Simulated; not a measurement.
# Pt3Y, PBE: a self-consistent calculation at fixed positions

Program: an electronic-structure code (development build), plane waves with its own PAW datasets. The cell matches entry 1537937 of the Crystallography Open Database, at 1.018 times its volume per atom.

## Input

Lengths are in Å, energies in eV and positions fractional. Keys for the starting density, mixing and convergence are left out.

```yaml
crystal:
  lattice:
    - [4.093775, 0.0, 0.0]
    - [0.0, 4.093775, 0.0]
    - [0.0, 0.0, 4.093775]
  atoms:
    - { symbol: Pt, position: [0.0, 0.5, 0.5] }
    - { symbol: Pt, position: [0.5, 0.0, 0.5] }
    - { symbol: Pt, position: [0.5, 0.5, 0.0] }
    - { symbol: "Y", position: [0.0, 0.0, 0.0] }
kpoints:
  mp_grid: { grid: [5, 5, 5], shift: [0.0, 0.0, 0.0] }
magnetization:
  spin_polarized: false
scf:
  occupations: { method: fermi_dirac }
  lower_state_search: "off"
hamiltonian:
  pseudopotentials: { kind: paw }
  xc: pbe
basis:
  ecutwfc: 420
```

## Result

- Free energy: -41421.7494 eV per cell, -10355.4374 eV per atom (its zero depends on the PAW datasets)
- Energy extrapolated to zero smearing: -41421.7230 eV per cell
- Valence electrons: 65
- k-points at the start of the run: 10
- Spin: not polarised

Electrons near each atom are the smooth valence density's integral over a sphere (radii in Å: Pt 1.40, Y 1.40). The spheres may overlap, only waves up to 11 Å⁻¹ are summed, and the values aren't ionic charges.

| Atom | Electrons |
|---|---|
| Pt 1 | 17.02 |
| Pt 2 | 17.02 |
| Pt 3 | 17.02 |
| Y 4 | 9.16 |

Long-wave Fourier components of the smooth valence density, as its integral over the cell times exp(-iG·r), in electrons:

| h k l | d, Å | Re | Im |
|---|---|---|---|
| 0 0 1 | 4.094 | -6.47 | 0.00 |
| 0 1 0 | 4.094 | -6.47 | 0.00 |
| 1 0 0 | 4.094 | -6.47 | 0.00 |
| 0 1 1 | 2.895 | -5.45 | 0.00 |
| 0 1 -1 | 2.895 | -5.45 | 0.00 |
| 1 0 1 | 2.895 | -5.45 | 0.00 |
| 1 0 -1 | 2.895 | -5.45 | 0.00 |
| 1 1 0 | 2.895 | -5.45 | 0.00 |
| 1 -1 0 | 2.895 | -5.45 | 0.00 |
| 1 1 1 | 2.364 | 28.5 | 0.00 |
| 1 1 -1 | 2.364 | 28.5 | 0.00 |
| 1 -1 1 | 2.364 | 28.5 | 0.00 |
| 1 -1 -1 | 2.364 | 28.5 | 0.00 |
| 0 0 2 | 2.047 | 22.8 | 0.00 |

This state isn't known to be the ground state.
